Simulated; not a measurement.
# SrMnO4, PBE0: a self-consistent calculation at fixed positions

Program: an electronic-structure code (development build), plane waves with its own PAW datasets. The cell is a known structure type with other elements put in, at an estimated volume. It was generated, and needn't be a real material.

## Input

Lengths are in Å, energies in eV and positions fractional. Keys for the starting density, mixing and convergence are left out.

```yaml
crystal:
  lattice:
    - [0.0, 3.53611335, 3.53611335]
    - [3.53611335, 0.0, 3.53611335]
    - [3.53611335, 3.53611335, 0.0]
  atoms:
    - { symbol: Sr, position: [0.5, 0.5, 0.5] }
    - { symbol: Mn, position: [0.0, 0.0, 0.0], spin: 4.5 }
    - { symbol: O, position: [0.127, 0.127, 0.127] }
    - { symbol: O, position: [0.619, 0.127, 0.127] }
    - { symbol: O, position: [0.127, 0.127, 0.619] }
    - { symbol: O, position: [0.127, 0.619, 0.127] }
kpoints:
  mp_grid: { grid: [5, 5, 5], shift: [0, 0, 0] }
magnetization:
  spin_polarized: true
scf:
  occupations: { method: fermi_dirac }
hamiltonian:
  pseudopotentials: { kind: paw }
  xc: pbe0
basis:
  ecutwfc: 420
```

## Result

- Free energy: -9711.8377 eV per cell, -1618.6396 eV per atom (its zero depends on the PAW datasets)
- Energy extrapolated to zero smearing: -9711.8377 eV per cell
- Valence electrons: 49
- k-points at the start of the run: 10
- Spin: collinear
- Total spin moment of the cell: about 1.0 μB

Electrons near each atom are the smooth valence density's integral over a sphere (radii in Å: Sr 1.40, Mn 1.40, O 0.95). The spheres may overlap, only waves up to 11 Å⁻¹ are summed, and the values aren't ionic charges. The spin moments are the program's own, from other spheres that don't overlap.

| Atom | Electrons | Spin moment, μB |
|---|---|---|
| Sr 1 | 7.87 | 0.01 |
| Mn 2 | 19.66 | 0.72 |
| O 3 | 5.84 | 0.02 |
| O 4 | 5.84 | 0.02 |
| O 5 | 5.84 | 0.02 |
| O 6 | 5.84 | 0.02 |

Long-wave Fourier components of the smooth valence density, as its integral over the cell times exp(-iG·r), in electrons:

| h k l | d, Å | Re | Im |
|---|---|---|---|
| 0 0 1 | 4.083 | 12.8 | -7.74 |
| 0 1 0 | 4.083 | 12.8 | -7.74 |
| 1 0 0 | 4.083 | 12.8 | -7.74 |
| 1 1 1 | 4.083 | 12.8 | 7.74 |
| 0 1 1 | 3.536 | 16.1 | 0.00 |
| 1 0 1 | 3.536 | 16.1 | 0.00 |
| 1 1 0 | 3.536 | 16.1 | 0.00 |
| 0 1 -1 | 2.500 | 12.5 | 0.00 |
| 1 0 -1 | 2.500 | 12.5 | 0.00 |
| 1 1 2 | 2.500 | 12.4 | 0.00 |
| 1 -1 0 | 2.500 | 12.4 | 0.00 |
| 1 2 1 | 2.500 | 12.5 | 0.00 |
| 2 1 1 | 2.500 | 12.5 | 0.00 |
| 0 1 2 | 2.132 | 0.40 | -4.67 |

This state isn't known to be the ground state.
